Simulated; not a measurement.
# H2S, PBE: a self-consistent calculation at fixed positions

Program: an electronic-structure code (development build), plane waves with its own PAW datasets. The cell matches entry 1539474 of the Crystallography Open Database, at 1.041 times its volume per atom.

## Input

Lengths are in Å, energies in eV and positions fractional. Keys for the starting density, mixing and convergence are left out.

```yaml
crystal:
  lattice:
    - [0.0, 2.894169, 2.894169]
    - [2.894169, 0.0, 2.894169]
    - [2.894169, 2.894169, 0.0]
  atoms:
    - { symbol: H, position: [0.25, 0.25, 0.25] }
    - { symbol: H, position: [0.75, 0.75, 0.75] }
    - { symbol: S, position: [0.0, 0.0, 0.0] }
kpoints:
  mp_grid: { grid: [5, 5, 5], shift: [0.0, 0.0, 0.0] }
magnetization:
  spin_polarized: false
scf:
  occupations: { method: fermi_dirac }
  lower_state_search: "off"
hamiltonian:
  pseudopotentials: { kind: paw }
  xc: pbe
basis:
  ecutwfc: 420
```

## Result

- Free energy: -929.2685 eV per cell, -309.7562 eV per atom (its zero depends on the PAW datasets)
- Energy extrapolated to zero smearing: -929.2388 eV per cell
- Valence electrons: 8
- k-points at the start of the run: 10
- Spin: not polarised

Electrons near each atom are the smooth valence density's integral over a sphere (radii in Å: H 0.66, S 1.32). The spheres may overlap, only waves up to 11 Å⁻¹ are summed, and the values aren't ionic charges.

| Atom | Electrons |
|---|---|
| H 1 | 0.38 |
| H 2 | 0.38 |
| S 3 | 4.79 |

Long-wave Fourier components of the smooth valence density, as its integral over the cell times exp(-iG·r), in electrons:

| h k l | d, Å | Re | Im |
|---|---|---|---|
| 0 0 1 | 3.342 | 2.95 | 0.00 |
| 0 1 0 | 3.342 | 2.95 | 0.00 |
| 1 0 0 | 3.342 | 2.95 | 0.00 |
| 1 1 1 | 3.342 | 2.95 | 0.00 |
| 0 1 1 | 2.894 | 1.34 | 0.00 |
| 1 0 1 | 2.894 | 1.34 | 0.00 |
| 1 1 0 | 2.894 | 1.34 | 0.00 |
| 1 2 1 | 2.046 | 1.42 | 0.00 |
| 2 1 1 | 2.046 | 1.42 | 0.00 |
| 0 1 -1 | 2.046 | 1.42 | 0.00 |
| 1 0 -1 | 2.046 | 1.42 | 0.00 |
| 1 1 2 | 2.046 | 1.42 | 0.00 |
| 1 -1 0 | 2.046 | 1.42 | 0.00 |
| 0 1 2 | 1.745 | 0.34 | 0.00 |

This state isn't known to be the ground state.
